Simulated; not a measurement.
# Si4As4Ca2, PBE with spin-orbit coupling: a self-consistent calculation at fixed positions

Program: an electronic-structure code (development build), plane waves with its own PAW datasets. The cell is a known structure type with other elements put in, then strained and with its atoms displaced. It was generated, and needn't be a real material.

## Input

Lengths are in Å, energies in eV and positions fractional. Keys for the starting density, mixing and convergence are left out.

```yaml
crystal:
  lattice:
    - [4.051634, -0.002947, -0.010943]
    - [-2.028369, 3.40063, 0.037157]
    - [-0.046763, 0.156344, 17.044597]
  atoms:
    - { symbol: Si, position: [0.319979, 0.657362, 0.168937] }
    - { symbol: Si, position: [0.666221, 0.320332, 0.67296] }
    - { symbol: Si, position: [0.322136, 0.65707, 0.32804] }
    - { symbol: Si, position: [0.649556, 0.320016, 0.829875] }
    - { symbol: As, position: [0.36845, 0.658467, 0.606411] }
    - { symbol: As, position: [0.672611, 0.344799, 0.103145] }
    - { symbol: As, position: [0.315929, 0.650776, 0.900209] }
    - { symbol: As, position: [0.66986, 0.317297, 0.399005] }
    - { symbol: Ca, position: [0.991494, 0.98901, 0.006532] }
    - { symbol: Ca, position: [0.003546, 0.967108, 0.500719] }
kpoints:
  mp_grid: { grid: [5, 5, 1], shift: [0.0, 0.5, 0.5] }
magnetization:
  noncollinear: true
  spin_orbit: true
scf:
  occupations: { method: fermi_dirac }
hamiltonian:
  pseudopotentials: { kind: paw_fr }
  xc: pbe
basis:
  ecutwfc: 420
```

## Result

- Free energy: -25602.9166 eV per cell, -2560.2917 eV per atom (its zero depends on the PAW datasets)
- Energy extrapolated to zero smearing: -25602.8527 eV per cell
- Valence electrons: 96
- k-points at the start of the run: 13
- Spin: spinor wavefunctions, with every site's spin moment under 0.01 μB

Electrons near each atom are the smooth valence density's integral over a sphere (radii in Å: Si 1.40, As 1.40, Ca 1.40). The spheres may overlap, only waves up to 11 Å⁻¹ are summed, and the values aren't ionic charges.

| Atom | Electrons |
|---|---|
| Si 1 | 3.08 |
| Si 2 | 3.08 |
| Si 3 | 3.02 |
| Si 4 | 3.03 |
| As 5 | 14.16 |
| As 6 | 14.21 |
| As 7 | 14.12 |
| As 8 | 14.15 |
| Ca 9 | 8.60 |
| Ca 10 | 8.57 |

Long-wave Fourier components of the smooth valence density, as its integral over the cell times exp(-iG·r), in electrons:

| h k l | d, Å | Re | Im |
|---|---|---|---|
| 0 0 1 | 17.042 | 0.37 | -0.18 |
| 0 0 2 | 8.521 | 26.4 | -1.26 |
| 0 0 3 | 5.681 | 0.96 | -1.24 |
| 0 0 4 | 4.261 | -29.8 | 0.96 |
| 1 -1 0 | 3.482 | -10.9 | 0.13 |
| 1 0 0 | 3.478 | -12.8 | 1.23 |
| 1 -1 -1 | 3.421 | 17.8 | -1.86 |
| 1 0 1 | 3.411 | 20.3 | -2.84 |
| 0 0 5 | 3.408 | -0.48 | -1.78 |
| 1 0 -1 | 3.405 | -15.6 | 0.06 |
| 1 -1 1 | 3.402 | -19.7 | 1.68 |
| 0 1 0 | 3.399 | -13.6 | 0.53 |
| 0 1 1 | 3.345 | -19.5 | -1.02 |
| 0 1 -1 | 3.321 | 16.1 | 0.94 |

This state isn't known to be the ground state.
